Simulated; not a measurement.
# N8Cd4Sn2, a composed functional: a self-consistent calculation at fixed positions

Program: an electronic-structure code (development build), plane waves with its own PAW datasets. The cell is disordered. It was generated, and needn't be a real material.

## Input

Lengths are in Å, energies in eV and positions fractional. Keys for the starting density, mixing and convergence are left out.

```yaml
crystal:
  lattice:
    - [4.654689, -1.034143, -1.046897]
    - [-0.441349, 7.227897, 0.744477]
    - [-0.054412, -0.009525, 6.029343]
  atoms:
    - { symbol: "N", position: [0.619576, 0.03297, 0.890257] }
    - { symbol: "N", position: [0.435432, 0.736844, 0.282556] }
    - { symbol: "N", position: [0.641539, 0.239643, 0.625309] }
    - { symbol: "N", position: [0.126003, 0.503299, 0.247363] }
    - { symbol: Cd, position: [0.667631, 0.73447, 0.763349] }
    - { symbol: Cd, position: [0.124577, 0.801068, 0.511462] }
    - { symbol: Cd, position: [0.104523, 0.200592, 0.459024] }
    - { symbol: Cd, position: [0.497237, 0.074767, 0.248388] }
    - { symbol: Sn, position: [0.410633, 0.343659, 0.884913] }
    - { symbol: Sn, position: [0.655422, 0.481694, 0.326111] }
    - { symbol: "N", position: [0.988122, 0.193968, 0.047094] }
    - { symbol: "N", position: [0.955611, 0.486925, 0.700785] }
    - { symbol: "N", position: [0.198283, 0.978645, 0.854235] }
    - { symbol: "N", position: [0.764304, 0.855938, 0.138901] }
kpoints:
  mp_grid: { grid: [4, 3, 3], shift: [0.5, 0.0, 0.0] }
magnetization:
  spin_polarized: false
scf:
  occupations: { method: fermi_dirac }
  lower_state_search: "off"
hamiltonian:
  pseudopotentials: { kind: paw }
  xc: { exchange: r2scan, correlation: pbe }
basis:
  ecutwfc: 500
```

## Result

- Free energy: -48200.2460 eV per cell, -3442.8747 eV per atom (its zero depends on the PAW datasets)
- Energy extrapolated to zero smearing: -48200.1440 eV per cell
- Valence electrons: 148
- k-points at the start of the run: 18
- Spin: not polarised

Electrons near each atom are the smooth valence density's integral over a sphere (radii in Å: N 1.02, Cd 1.40, Sn 1.40). The spheres may overlap, only waves up to 11 Å⁻¹ are summed, and the values aren't ionic charges.

| Atom | Electrons |
|---|---|
| N 1 | 4.41 |
| N 2 | 4.52 |
| N 3 | 4.52 |
| N 4 | 4.47 |
| Cd 5 | 18.63 |
| Cd 6 | 18.72 |
| Cd 7 | 18.72 |
| Cd 8 | 18.75 |
| Sn 9 | 12.14 |
| Sn 10 | 12.18 |
| N 11 | 4.41 |
| N 12 | 4.44 |
| N 13 | 4.44 |
| N 14 | 4.43 |

Long-wave Fourier components of the smooth valence density, as its integral over the cell times exp(-iG·r), in electrons:

| h k l | d, Å | Re | Im |
|---|---|---|---|
| 0 1 0 | 6.961 | 11.0 | -3.09 |
| 0 0 1 | 5.874 | -21.6 | -5.68 |
| 0 1 1 | 4.579 | -15.1 | -12.4 |
| 1 0 0 | 4.574 | -11.2 | -1.52 |
| 1 -1 0 | 4.424 | 11.1 | -12.0 |
| 0 1 -1 | 4.405 | 15.2 | 2.67 |
| 1 0 -1 | 4.027 | -15.6 | 8.68 |
| 1 -1 -1 | 3.983 | 7.08 | -7.75 |
| 0 2 0 | 3.481 | -20.7 | -3.88 |
| 1 1 0 | 3.415 | -14.0 | -7.56 |
| 1 0 1 | 3.299 | -28.7 | 17.7 |
| 1 -2 0 | 3.233 | -17.3 | 1.50 |
| 1 -1 1 | 3.209 | 2.21 | 28.6 |
| 1 1 -1 | 3.138 | -12.8 | 13.5 |

This state isn't known to be the ground state.
